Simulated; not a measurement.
# N8As2La2, PBE: a self-consistent calculation at fixed positions

Program: an electronic-structure code (development build), plane waves with its own PAW datasets. The cell is a known structure type with other elements put in, at an estimated volume. It was generated, and needn't be a real material.

## Input

Lengths are in Å, energies in eV and positions fractional. Keys for the starting density, mixing and convergence are left out.

```yaml
crystal:
  lattice:
    - [-3.629309, 3.629309, 3.236496]
    - [3.629309, -3.629309, 3.236496]
    - [3.629309, 3.629309, -3.236496]
  atoms:
    - { symbol: "N", position: [0.508, 0.327, 0.181] }
    - { symbol: "N", position: [0.077, 0.396, 0.319] }
    - { symbol: "N", position: [0.146, 0.327, 0.819] }
    - { symbol: "N", position: [0.077, 0.758, 0.681] }
    - { symbol: "N", position: [0.242, 0.923, 0.319] }
    - { symbol: "N", position: [0.673, 0.492, 0.819] }
    - { symbol: "N", position: [0.604, 0.923, 0.681] }
    - { symbol: "N", position: [0.673, 0.854, 0.181] }
    - { symbol: As, position: [0.5, 0.5, 0.0] }
    - { symbol: As, position: [0.25, 0.75, 0.5] }
    - { symbol: La, position: [0.0, 0.0, 0.0] }
    - { symbol: La, position: [0.75, 0.25, 0.5] }
kpoints:
  mp_grid: { grid: [4, 4, 4], shift: [0.0, 0.0, 0.0] }
magnetization:
  spin_polarized: false
scf:
  occupations: { method: fermi_dirac }
  lower_state_search: "off"
hamiltonian:
  pseudopotentials: { kind: paw }
  xc: pbe
basis:
  ecutwfc: 420
```

## Result

- Free energy: -25273.2931 eV per cell, -2106.1078 eV per atom (its zero depends on the PAW datasets)
- Energy extrapolated to zero smearing: -25273.0466 eV per cell
- Valence electrons: 92
- k-points at the start of the run: 13
- Spin: not polarised

Electrons near each atom are the smooth valence density's integral over a sphere (radii in Å: N 1.02, As 1.40, La 1.40). The spheres may overlap, only waves up to 11 Å⁻¹ are summed, and the values aren't ionic charges.

| Atom | Electrons |
|---|---|
| N 1 | 4.85 |
| N 2 | 4.85 |
| N 3 | 4.85 |
| N 4 | 4.85 |
| N 5 | 4.85 |
| N 6 | 4.85 |
| N 7 | 4.85 |
| N 8 | 4.85 |
| As 9 | 16.39 |
| As 10 | 16.39 |
| La 11 | 8.48 |
| La 12 | 8.48 |

Long-wave Fourier components of the smooth valence density, as its integral over the cell times exp(-iG·r), in electrons:

| h k l | d, Å | Re | Im |
|---|---|---|---|
| 1 0 0 | 4.831 | -6.43 | -6.43 |
| 0 1 0 | 4.831 | -6.43 | 6.43 |
| 0 1 -1 | 4.831 | -6.43 | -6.43 |
| 1 0 -1 | 4.831 | -6.43 | 6.43 |
| 1 -1 1 | 3.629 | 38.0 | 0.00 |
| 1 -1 -1 | 3.629 | 38.0 | 0.00 |
| 1 0 1 | 2.902 | -11.4 | 11.4 |
| 2 -1 0 | 2.902 | -11.4 | 11.4 |
| 0 1 1 | 2.902 | -11.4 | -11.4 |
| 0 1 -2 | 2.902 | -11.4 | 11.4 |
| 1 0 -2 | 2.902 | -11.4 | -11.4 |
| 1 -2 0 | 2.902 | -11.4 | 11.4 |
| 1 -2 1 | 2.902 | -11.4 | -11.4 |
| 2 -1 -1 | 2.902 | -11.4 | -11.4 |

This state isn't known to be the ground state.
